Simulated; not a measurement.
# Si2Re, r2SCAN: a self-consistent calculation at fixed positions

Program: an electronic-structure code (development build), plane waves with its own PAW datasets. The cell is a slab in vacuum. It was generated, and needn't be a real material.

## Input

Lengths are in Å, energies in eV and positions fractional. Keys for the starting density, mixing and convergence are left out.

```yaml
crystal:
  lattice:
    - [3.151996, 0.0, 0.0]
    - [1.576559, 4.178411, 0.0]
    - [0.0, 0.0, 18.84632353]
  atoms:
    - { symbol: Si, position: [0.337169, 0.364161, 0.45101635] }
    - { symbol: Si, position: [0.59197, 0.843952, 0.50257276] }
    - { symbol: Re, position: [0.905473, 0.217082, 0.54898365] }
kpoints:
  mp_grid: { grid: [6, 4, 1], shift: [0.5, 0.5, 0.0] }
magnetization:
  spin_polarized: false
scf:
  occupations: { method: fermi_dirac, width: 0.0241 }
  lower_state_search: "off"
hamiltonian:
  pseudopotentials: { kind: paw }
  xc: r2scan
efield:
  axis: 3
  dipole_correction: true
  amplitude: -0.123
basis:
  ecutwfc: 500
```

## Result

- Free energy: -12154.5148 eV per cell, -4051.5049 eV per atom (its zero depends on the PAW datasets)
- Energy extrapolated to zero smearing: -12154.5098 eV per cell
- Valence electrons: 23
- k-points at the start of the run: 12
- Spin: not polarised

Electrons near each atom are the smooth valence density's integral over a sphere (radii in Å: Si 1.40, Re 1.40). The spheres may overlap, only waves up to 11 Å⁻¹ are summed, and the values aren't ionic charges.

| Atom | Electrons |
|---|---|
| Si 1 | 3.36 |
| Si 2 | 3.63 |
| Re 3 | 13.73 |

Long-wave Fourier components of the smooth valence density, as the integral over the cell of the density times exp(-iG·r), in electrons:

| h k l | d, Å | Re | Im |
|---|---|---|---|
| 0 0 1 | 18.846 | -21.6 | 3.35 |
| 0 0 2 | 9.423 | 17.8 | -6.18 |
| 0 0 3 | 6.282 | -12.6 | 8.10 |
| 0 0 4 | 4.712 | 7.16 | -8.94 |
| 0 1 0 | 4.178 | 2.07 | -10.4 |
| 0 1 1 | 4.079 | 0.62 | 10.8 |
| 0 1 -1 | 4.079 | -4.63 | 8.60 |
| 0 1 2 | 3.820 | -3.05 | -9.85 |
| 0 1 -2 | 3.820 | 6.66 | -5.89 |
| 0 0 5 | 3.769 | -2.37 | 8.72 |
| 0 1 3 | 3.479 | 4.89 | 7.71 |
| 0 1 -3 | 3.479 | -7.85 | 2.81 |
| 0 0 6 | 3.141 | -1.22 | -7.59 |
| 0 1 4 | 3.126 | -5.97 | -4.94 |

This state isn't known to be the ground state.
